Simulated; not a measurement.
# Bi8O8I8Cl, r2SCAN: a self-consistent calculation at fixed positions

Program: an electronic-structure code (development build), plane waves with its own PAW datasets. The cell is a crystal's, with a point defect. It was generated, and needn't be a real material.

## Input

Lengths are in Å, energies in eV and positions fractional. Keys for the starting density, mixing and convergence are left out.

```yaml
crystal:
  lattice:
    - [7.863564, 3.861811, -0.068988]
    - [-0.121301, 7.966225, 0.105881]
    - [3.823151, 0.060017, 8.877537]
  atoms:
    - { symbol: Bi, position: [0.43482, 0.027638, 0.129432] }
    - { symbol: Bi, position: [0.425835, 0.544187, 0.128884] }
    - { symbol: Bi, position: [0.945124, 0.284329, 0.138599] }
    - { symbol: Bi, position: [0.949308, 0.79382, 0.122106] }
    - { symbol: Bi, position: [0.320449, 0.328615, 0.894965] }
    - { symbol: Bi, position: [0.310338, 0.847228, 0.896335] }
    - { symbol: Bi, position: [0.811558, 0.10964, 0.893068] }
    - { symbol: Bi, position: [0.816395, 0.579682, 0.847688] }
    - { symbol: O, position: [0.992139, 0.01062, 0.01221] }
    - { symbol: O, position: [0.999242, 0.48014, 0.973289] }
    - { symbol: O, position: [0.479632, 0.26577, 0.022362] }
    - { symbol: O, position: [0.504682, 0.748666, 0.976233] }
    - { symbol: O, position: [0.235922, 0.126595, 0.013142] }
    - { symbol: O, position: [0.231249, 0.614422, 0.042218] }
    - { symbol: O, position: [0.732123, 0.376486, 0.022861] }
    - { symbol: O, position: [0.767632, 0.836062, 0.990311] }
    - { symbol: I, position: [0.141836, 0.19344, 0.676217] }
    - { symbol: I, position: [0.15995, 0.679689, 0.663122] }
    - { symbol: I, position: [0.673731, 0.407253, 0.668599] }
    - { symbol: I, position: [0.658662, 0.91083, 0.685521] }
    - { symbol: I, position: [0.067773, 0.421727, 0.322688] }
    - { symbol: I, position: [0.120151, 0.925208, 0.337689] }
    - { symbol: I, position: [0.596133, 0.215933, 0.351442] }
    - { symbol: I, position: [0.561619, 0.716092, 0.334549] }
    - { symbol: Cl, position: [0.860176, 0.812806, 0.40056] }
kpoints:
  mp_grid: { grid: [3, 3, 2], shift: [0.0, 0.0, 0.5] }
magnetization:
  spin_polarized: false
scf:
  occupations: { method: fermi_dirac }
  lower_state_search: "off"
hamiltonian:
  pseudopotentials: { kind: paw }
  xc: r2scan
basis:
  ecutwfc: 500
```

## Result

- Free energy: -165140.2819 eV per cell, -6605.6113 eV per atom (its zero depends on the PAW datasets)
- Energy extrapolated to zero smearing: -165140.2038 eV per cell
- Valence electrons: 311
- k-points at the start of the run: 9
- Spin: not polarised

Electrons near each atom are the smooth valence density's integral over a sphere (radii in Å: Bi 1.40, O 0.95, I 1.40, Cl 1.28). The spheres may overlap, only waves up to 11 Å⁻¹ are summed, and the values aren't ionic charges.

| Atom | Electrons |
|---|---|
| Bi 1 | 12.65 |
| Bi 2 | 12.87 |
| Bi 3 | 12.77 |
| Bi 4 | 12.87 |
| Bi 5 | 12.78 |
| Bi 6 | 12.88 |
| Bi 7 | 12.70 |
| Bi 8 | 12.68 |
| O 9 | 5.80 |
| O 10 | 5.68 |
| O 11 | 5.79 |
| O 12 | 5.81 |
| O 13 | 5.81 |
| O 14 | 5.83 |
| O 15 | 5.72 |
| O 16 | 5.66 |
| I 17 | 15.14 |
| I 18 | 15.12 |
| I 19 | 15.15 |
| I 20 | 15.16 |
| I 21 | 15.20 |
| I 22 | 15.15 |
| I 23 | 15.11 |
| I 24 | 15.13 |
| Cl 25 | 6.39 |

Long-wave Fourier components of the smooth valence density, as its integral over the cell times exp(-iG·r), in electrons:

| h k l | d, Å | Re | Im |
|---|---|---|---|
| 0 0 1 | 8.933 | 55.9 | -7.09 |
| 1 0 0 | 7.322 | 6.78 | 1.44 |
| 1 0 1 | 7.160 | -9.55 | -7.18 |
| 0 1 0 | 7.110 | 0.33 | 2.42 |
| 1 1 0 | 6.885 | 0.47 | -5.12 |
| 1 1 1 | 6.079 | 1.30 | -8.19 |
| 0 1 -1 | 6.062 | -2.91 | -2.25 |
| 0 1 1 | 5.170 | 2.82 | -8.23 |
| 1 1 -1 | 4.988 | -1.88 | 3.46 |
| 1 0 -1 | 4.830 | 5.56 | -7.20 |
| 1 0 2 | 4.692 | -11.8 | -7.02 |
| 0 0 2 | 4.466 | -10.6 | 3.30 |
| 1 -1 1 | 4.405 | 3.28 | 3.76 |
| 2 1 1 | 4.303 | 10.1 | 15.0 |

This state isn't known to be the ground state.
